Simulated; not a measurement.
# Ni2Si2Tm, a composed functional: a self-consistent calculation at fixed positions

Program: an electronic-structure code (development build), plane waves with its own PAW datasets. The cell matches entry 1537820 of the Crystallography Open Database, at 0.974 times its volume per atom.

## Input

Lengths are in Å, energies in eV and positions fractional. Keys for the starting density, mixing and convergence are left out.

```yaml
crystal:
  lattice:
    - [0.0, 3.880161, 0.0]
    - [3.880161, 0.0, 0.0]
    - [1.940081, 1.940081, -4.716864]
  atoms:
    - { symbol: Ni, position: [0.75, 0.25, 0.5] }
    - { symbol: Ni, position: [0.25, 0.75, 0.5] }
    - { symbol: Si, position: [0.375, 0.375, 0.25] }
    - { symbol: Si, position: [0.625, 0.625, 0.75] }
    - { symbol: Tm, position: [0.0, 0.0, 0.0] }
kpoints:
  mp_grid: { grid: [5, 5, 4], shift: [0.5, 0.5, 0.0] }
magnetization:
  spin_polarized: false
scf:
  occupations: { method: fermi_dirac }
  lower_state_search: standard
hamiltonian:
  pseudopotentials: { kind: paw }
  xc: { exchange: r2scan, correlation: pbe }
basis:
  ecutwfc: 500
```

## Result

- Free energy: -25891.1120 eV per cell, -5178.2224 eV per atom (its zero depends on the PAW datasets)
- Energy extrapolated to zero smearing: -25890.9270 eV per cell
- Valence electrons: 67
- k-points at the start of the run: 51 (the crystal's symmetry wasn't imposed)
- Spin: not polarised

Electrons near each atom are the smooth valence density's integral over a sphere (radii in Å: Ni 1.38, Si 1.40, Tm 1.40). The spheres may overlap, only waves up to 11 Å⁻¹ are summed, and the values aren't ionic charges.

| Atom | Electrons |
|---|---|
| Ni 1 | 18.20 |
| Ni 2 | 18.20 |
| Si 3 | 3.91 |
| Si 4 | 3.91 |
| Tm 5 | 20.97 |

Long-wave Fourier components of the smooth valence density, as its integral over the cell times exp(-iG·r), in electrons:

| h k l | d, Å | Re | Im |
|---|---|---|---|
| 0 0 1 | 4.717 | -12.7 | 0.00 |
| 0 1 1 | 3.588 | 14.9 | 0.00 |
| 1 0 1 | 3.588 | 14.9 | 0.00 |
| 0 1 0 | 3.588 | 14.9 | 0.00 |
| 1 0 0 | 3.588 | 14.9 | 0.00 |
| 1 -1 0 | 2.744 | -9.58 | 0.00 |
| 1 1 1 | 2.744 | -9.58 | 0.00 |
| 0 1 2 | 2.443 | 14.4 | 0.00 |
| 1 0 2 | 2.443 | 14.4 | 0.00 |
| 0 1 -1 | 2.443 | 14.4 | 0.00 |
| 1 0 -1 | 2.443 | 14.4 | 0.00 |
| 1 1 2 | 2.372 | 37.3 | 0.00 |
| 1 -1 1 | 2.372 | 37.3 | 0.00 |
| 1 -1 -1 | 2.372 | 37.3 | 0.00 |

This state isn't known to be the ground state.
